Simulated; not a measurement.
# Na4Ag2Sb2, r2SCANh: a self-consistent calculation at fixed positions

Program: an electronic-structure code (development build), plane waves with its own PAW datasets. The cell is strained, with displaced atoms. It was generated, and needn't be a real material.

## Input

Lengths are in Å, energies in eV and positions fractional. Keys for the starting density, mixing and convergence are left out.

```yaml
crystal:
  lattice:
    - [4.417067, 3.791297, 0.006831]
    - [4.441801, -3.820378, -0.170988]
    - [0.101989, -0.129893, -5.677653]
  atoms:
    - { symbol: Na, position: [0.664624, 0.016579, 0.79284] }
    - { symbol: Na, position: [0.330239, 0.027607, 0.2271] }
    - { symbol: Na, position: [0.995218, 0.647744, 0.22335] }
    - { symbol: Na, position: [0.014577, 0.31984, 0.762346] }
    - { symbol: Ag, position: [0.478671, 0.54053, 0.986263] }
    - { symbol: Ag, position: [0.488704, 0.458176, 0.486129] }
    - { symbol: Sb, position: [0.24233, 0.825724, 0.742667] }
    - { symbol: Sb, position: [0.824208, 0.241572, 0.201695] }
kpoints:
  mp_grid: { grid: [2, 2, 2], shift: [0, 0, 0] }
magnetization:
  spin_polarized: false
scf:
  occupations: { method: gaussian, width: 0.29 }
hamiltonian:
  pseudopotentials: { kind: paw }
  xc: r2scanh
basis:
  ecutwfc: 500
```

## Result

The hybrid ran on the mesh above. Its free energy and density were then corrected to a 3×3×3 mesh, by adding the change that an r2SCAN run showed between the two meshes.

- Free energy: -34161.9330 eV per cell, -4270.2416 eV per atom (its zero depends on the PAW datasets)
- Valence electrons: 104
- k-points at the start of the run: 8
- Spin: not polarised

Electrons near each atom are the smooth valence density's integral over a sphere (radii in Å: Na 1.40, Ag 1.40, Sb 1.40). The spheres may overlap, only waves up to 11 Å⁻¹ are summed, and the values aren't ionic charges.

| Atom | Electrons |
|---|---|
| Na 1 | 8.35 |
| Na 2 | 8.30 |
| Na 3 | 8.33 |
| Na 4 | 8.33 |
| Ag 5 | 18.31 |
| Ag 6 | 18.06 |
| Sb 7 | 13.35 |
| Sb 8 | 13.30 |

Long-wave Fourier components of the smooth valence density, as the integral over the cell of the density times exp(-iG·r), in electrons:

| h k l | d, Å | Re | Im |
|---|---|---|---|
| 0 1 0 | 5.785 | -18.3 | -4.59 |
| 1 0 0 | 5.754 | -19.0 | -5.38 |
| 0 0 1 | 5.670 | 8.47 | 0.43 |
| 1 1 0 | 4.427 | 34.9 | -5.85 |
| 0 1 1 | 4.174 | -7.44 | 9.76 |
| 1 0 -1 | 4.062 | -7.09 | 7.55 |
| 1 0 1 | 4.016 | 10.7 | -0.98 |
| 0 1 -1 | 3.935 | 10.7 | -1.61 |
| 1 -1 0 | 3.803 | -4.05 | 2.57 |
| 1 1 1 | 3.553 | 1.34 | -3.22 |
| 1 1 -1 | 3.430 | -0.18 | -8.47 |
| 1 -1 -1 | 3.228 | 9.82 | 9.87 |
| 1 -1 1 | 3.093 | -19.9 | 8.46 |
| 0 2 0 | 2.892 | 14.5 | 1.47 |

This state isn't known to be the ground state.
